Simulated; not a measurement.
# WC, PBEsol: a self-consistent calculation at fixed positions

Program: an electronic-structure code (development build), plane waves with its own PAW datasets. The cell matches entry 2102259 of the Crystallography Open Database, at 0.985 times its volume per atom.

## Input

Lengths are in Å, energies in eV and positions fractional. Keys for the starting density, mixing and convergence are left out.

```yaml
crystal:
  lattice:
    - [1.441379, 2.49654, 0.0]
    - [-1.441379, 2.49654, 0.0]
    - [0.0, 0.0, 2.815201]
  atoms:
    - { symbol: W, position: [0.0, 0.0, 0.0] }
    - { symbol: C, position: [0.66667, 0.66666, 0.5] }
kpoints:
  mp_grid: { grid: [7, 7, 6], shift: [0.0, 0.0, 0.5] }
magnetization:
  spin_polarized: false
scf:
  occupations: { method: cold, width: 0.0414 }
  lower_state_search: "off"
hamiltonian:
  pseudopotentials: { kind: paw }
  xc: pbesol
basis:
  ecutwfc: 420
```

## Result

- Free energy: -10503.7251 eV per cell, -5251.8625 eV per atom (its zero depends on the PAW datasets)
- Energy extrapolated to zero smearing: -10503.7249 eV per cell
- Valence electrons: 18
- k-points at the start of the run: 24
- Spin: not polarised

Electrons near each atom are the smooth valence density's integral over a sphere (radii in Å: W 1.40, C 1.06). The spheres may overlap, only waves up to 11 Å⁻¹ are summed, and the values aren't ionic charges.

| Atom | Electrons |
|---|---|
| W 1 | 13.10 |
| C 2 | 4.12 |

Long-wave Fourier components of the smooth valence density, as its integral over the cell times exp(-iG·r), in electrons:

| h k l | d, Å | Re | Im |
|---|---|---|---|
| 0 0 1 | 2.815 | 4.58 | 0.00 |
| 0 1 0 | 2.497 | 4.80 | 1.59 |
| 1 0 0 | 2.497 | 4.80 | 1.59 |
| 1 1 0 | 2.497 | 4.80 | -1.59 |
| 0 1 1 | 1.868 | 3.84 | -0.90 |
| 0 1 -1 | 1.868 | 3.84 | -0.90 |
| 1 0 1 | 1.868 | 3.84 | -0.90 |
| 1 0 -1 | 1.868 | 3.84 | -0.90 |
| 1 1 1 | 1.868 | 3.84 | 0.90 |
| 1 1 -1 | 1.868 | 3.84 | 0.90 |
| 1 2 0 | 1.441 | 1.99 | 0.00 |
| 1 -1 0 | 1.441 | 1.99 | 0.00 |
| 2 1 0 | 1.441 | 1.99 | 0.00 |
| 0 0 2 | 1.408 | 1.79 | 0.00 |

This state isn't known to be the ground state.
